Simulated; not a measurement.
# SbNaF6, a composed functional: a self-consistent calculation at fixed positions

Program: an electronic-structure code (development build), plane waves with its own PAW datasets. The cell is a known structure type with other elements put in, at an estimated volume, with no exact symmetry. It was generated, and needn't be a real material.

## Input

Lengths are in Å, energies in eV and positions fractional. Keys for the starting density, mixing and convergence are left out.

```yaml
crystal:
  lattice:
    - [0.07476919, 4.32363191, 4.31949923]
    - [4.35256578, 0.03712103, 4.35714739]
    - [4.33146563, 4.34017992, 0.05822119]
  atoms:
    - { symbol: Sb, position: [0.009301, 0.997912, 0.990974] }
    - { symbol: Na, position: [0.507086, 0.497648, 0.498172] }
    - { symbol: F, position: [0.803702, 0.213963, 0.219496] }
    - { symbol: F, position: [0.219215, 0.787106, 0.233568] }
    - { symbol: F, position: [0.215436, 0.783808, 0.773333] }
    - { symbol: F, position: [0.768023, 0.216761, 0.797783] }
    - { symbol: F, position: [0.20909, 0.230762, 0.791443] }
    - { symbol: F, position: [0.753625, 0.784046, 0.240097] }
kpoints:
  mp_grid: { grid: [4, 4, 4], shift: [0.5, 0.0, 0.5] }
magnetization:
  spin_polarized: false
scf:
  occupations: { method: fermi_dirac }
  lower_state_search: "off"
hamiltonian:
  pseudopotentials: { kind: paw }
  xc:
    exchange: { pbe: { weight: 1.0, kappa: 1.195, mu: 0.2538 } }
    correlation: pbesol
basis:
  ecutwfc: 420
```

## Result

- Free energy: -12916.8319 eV per cell, -1614.6040 eV per atom (its zero depends on the PAW datasets)
- Energy extrapolated to zero smearing: -12916.8319 eV per cell
- Valence electrons: 66
- k-points at the start of the run: 32
- Spin: not polarised

Electrons near each atom are the smooth valence density's integral over a sphere (radii in Å: Sb 1.40, Na 1.40, F 0.96). The spheres may overlap, only waves up to 11 Å⁻¹ are summed, and the values aren't ionic charges.

| Atom | Electrons |
|---|---|
| Sb 1 | 14.12 |
| Na 2 | 8.21 |
| F 3 | 6.74 |
| F 4 | 6.72 |
| F 5 | 6.76 |
| F 6 | 6.76 |
| F 7 | 6.76 |
| F 8 | 6.70 |

Long-wave Fourier components of the smooth valence density, as its integral over the cell times exp(-iG·r), in electrons:

| h k l | d, Å | Re | Im |
|---|---|---|---|
| 1 1 1 | 5.041 | 8.87 | 0.01 |
| 0 1 0 | 4.984 | 11.6 | -0.08 |
| 0 0 1 | 4.951 | 10.6 | 0.03 |
| 1 0 0 | 4.926 | 11.0 | -0.17 |
| 1 0 1 | 4.313 | 31.4 | 0.18 |
| 1 1 0 | 4.308 | 31.2 | -1.87 |
| 0 1 1 | 4.304 | 31.4 | -2.65 |
| 1 2 1 | 3.079 | 5.43 | 0.32 |
| 1 1 2 | 3.066 | 5.43 | 1.00 |
| 2 1 1 | 3.055 | 5.05 | -2.44 |
| 0 1 -1 | 3.041 | 5.92 | -1.96 |
| 1 -1 0 | 3.028 | 6.29 | 0.89 |
| 1 0 -1 | 3.011 | 5.98 | -1.30 |
| 1 2 2 | 2.622 | -0.73 | 0.11 |

This state isn't known to be the ground state.
